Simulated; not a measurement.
# Li2La2Sc2O8, a composed functional: a self-consistent calculation at fixed positions

Program: an electronic-structure code (development build), plane waves with its own PAW datasets. The cell is a known structure type with other elements put in, at an estimated volume. It was generated, and needn't be a real material.

## Input

Lengths are in Å, energies in eV and positions fractional. Keys for the starting density, mixing and convergence are left out.

```yaml
crystal:
  lattice:
    - [3.850406, 0.0, 0.0]
    - [0.0, 3.850406, 0.0]
    - [0.0, 0.0, 12.334712]
  atoms:
    - { symbol: Li, position: [0.0, 0.0, 0.0] }
    - { symbol: Li, position: [0.5, 0.5, 0.0] }
    - { symbol: La, position: [0.0, 0.5, 0.3802] }
    - { symbol: La, position: [0.5, 0.0, 0.6198] }
    - { symbol: Sc, position: [0.0, 0.5, 0.795] }
    - { symbol: Sc, position: [0.5, 0.0, 0.205] }
    - { symbol: O, position: [0.0, 0.0, 0.757] }
    - { symbol: O, position: [0.5, 0.5, 0.757] }
    - { symbol: O, position: [0.5, 0.5, 0.243] }
    - { symbol: O, position: [0.0, 0.0, 0.243] }
    - { symbol: O, position: [0.0, 0.5, 0.582] }
    - { symbol: O, position: [0.5, 0.0, 0.418] }
    - { symbol: O, position: [0.0, 0.5, 0.941] }
    - { symbol: O, position: [0.5, 0.0, 0.059] }
kpoints:
  mp_grid: { grid: [5, 5, 2], shift: [0.5, 0.5, 0.5] }
magnetization:
  spin_polarized: false
scf:
  occupations: { method: gaussian, width: 0.0675 }
  lower_state_search: "off"
hamiltonian:
  pseudopotentials: { kind: paw }
  xc: { exchange: r2scan, correlation: pbe }
basis:
  ecutwfc: 500
```

## Result

- Free energy: -21787.6166 eV per cell, -1556.2583 eV per atom (its zero depends on the PAW datasets)
- Energy extrapolated to zero smearing: -21787.5879 eV per cell
- Valence electrons: 98
- k-points at the start of the run: 6
- Spin: not polarised

Electrons near each atom are the smooth valence density's integral over a sphere (radii in Å: Li 1.40, La 1.40, Sc 1.40, O 0.95). The spheres may overlap, only waves up to 11 Å⁻¹ are summed, and the values aren't ionic charges.

| Atom | Electrons |
|---|---|
| Li 1 | 3.19 |
| Li 2 | 3.19 |
| La 3 | 8.12 |
| La 4 | 8.12 |
| Sc 5 | 10.93 |
| Sc 6 | 10.93 |
| O 7 | 5.74 |
| O 8 | 5.74 |
| O 9 | 5.74 |
| O 10 | 5.74 |
| O 11 | 5.61 |
| O 12 | 5.61 |
| O 13 | 5.75 |
| O 14 | 5.75 |

Long-wave Fourier components of the smooth valence density, as its integral over the cell times exp(-iG·r), in electrons:

| h k l | d, Å | Re | Im |
|---|---|---|---|
| 0 0 1 | 12.335 | -1.44 | 0.00 |
| 0 0 2 | 6.167 | -18.0 | 0.00 |
| 0 0 3 | 4.112 | 2.03 | 0.00 |
| 0 1 1 | 3.675 | 0.00 | -15.5 |
| 0 1 -1 | 3.675 | 0.00 | 15.5 |
| 1 0 1 | 3.675 | 0.00 | 15.5 |
| 1 0 -1 | 3.675 | 0.00 | -15.5 |
| 0 1 2 | 3.266 | 0.00 | -14.7 |
| 0 1 -2 | 3.266 | 0.00 | 14.7 |
| 1 0 2 | 3.266 | 0.00 | 14.7 |
| 1 0 -2 | 3.266 | 0.00 | -14.7 |
| 0 0 4 | 3.084 | 15.8 | 0.00 |
| 0 1 3 | 2.810 | 0.00 | -3.11 |
| 0 1 -3 | 2.810 | 0.00 | 3.11 |

This state isn't known to be the ground state.
